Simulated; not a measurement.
# Sb2Be2Na2Ru4Zr2, revPBE: a self-consistent calculation at fixed positions

Program: an electronic-structure code (development build), plane waves with its own PAW datasets. The cell is a stack of two films. It was generated, and needn't be a real material.

## Input

Lengths are in Å, energies in eV and positions fractional. Keys for the starting density, mixing and convergence are left out.

```yaml
crystal:
  lattice:
    - [4.473733, 0.00616, -0.007925]
    - [2.231532, -3.874724, -0.005252]
    - [-0.023392, 0.004397, 13.314028]
  atoms:
    - { symbol: Sb, position: [0.77515, 0.895194, 0.071908] }
    - { symbol: Sb, position: [0.426957, 0.570626, 0.369874] }
    - { symbol: Be, position: [0.789215, 0.890738, 0.372025] }
    - { symbol: Be, position: [0.42024, 0.57392, 0.073041] }
    - { symbol: Na, position: [0.087935, 0.233169, 0.518163] }
    - { symbol: Na, position: [0.082256, 0.248597, 0.230295] }
    - { symbol: Ru, position: [0.626803, 0.644768, 0.902295] }
    - { symbol: Ru, position: [0.121009, 0.642952, 0.900634] }
    - { symbol: Ru, position: [0.631994, 0.136491, 0.896123] }
    - { symbol: Ru, position: [0.47126, 0.463803, 0.725042] }
    - { symbol: Zr, position: [0.794503, 0.780966, 0.687084] }
    - { symbol: Zr, position: [0.131595, 0.148086, 0.767355] }
kpoints:
  mp_grid: { grid: [5, 5, 2], shift: [0.0, 0.5, 0.5] }
magnetization:
  spin_polarized: false
scf:
  occupations: { method: fermi_dirac }
  lower_state_search: "off"
hamiltonian:
  pseudopotentials: { kind: paw }
  xc: revpbe
basis:
  ecutwfc: 420
```

## Result

- Free energy: -48049.8575 eV per cell, -4004.1548 eV per atom (its zero depends on the PAW datasets)
- Energy extrapolated to zero smearing: -48049.7409 eV per cell
- Valence electrons: 140
- k-points at the start of the run: 25
- Spin: not polarised

Electrons near each atom are the smooth valence density's integral over a sphere (radii in Å: Sb 1.40, Be 1.31, Na 1.40, Ru 1.40, Zr 1.40). The spheres may overlap, only waves up to 11 Å⁻¹ are summed, and the values aren't ionic charges.

| Atom | Electrons |
|---|---|
| Sb 1 | 13.37 |
| Sb 2 | 13.18 |
| Be 3 | 1.54 |
| Be 4 | 1.73 |
| Na 5 | 8.31 |
| Na 6 | 8.27 |
| Ru 7 | 16.37 |
| Ru 8 | 16.38 |
| Ru 9 | 16.47 |
| Ru 10 | 15.66 |
| Zr 11 | 10.42 |
| Zr 12 | 10.61 |

Long-wave Fourier components of the smooth valence density, as its integral over the cell times exp(-iG·r), in electrons:

| h k l | d, Å | Re | Im |
|---|---|---|---|
| 0 0 1 | 13.314 | 28.0 | 38.1 |
| 0 0 2 | 6.657 | -9.46 | 30.6 |
| 0 0 3 | 4.438 | 1.44 | 2.55 |
| 1 0 0 | 3.880 | -7.88 | 7.18 |
| 0 1 0 | 3.878 | -12.7 | 5.71 |
| 1 1 0 | 3.871 | 2.91 | 9.61 |
| 1 0 -1 | 3.728 | 3.26 | 26.7 |
| 0 1 -1 | 3.724 | 11.2 | 19.3 |
| 0 1 1 | 3.722 | 5.20 | 7.83 |
| 1 0 1 | 3.722 | -8.35 | 10.9 |
| 1 1 -1 | 3.720 | 1.36 | 18.4 |
| 1 1 1 | 3.713 | -14.8 | 20.4 |
| 1 0 -2 | 3.356 | -3.20 | 25.7 |
| 0 1 -2 | 3.352 | 14.1 | 26.1 |

This state isn't known to be the ground state.
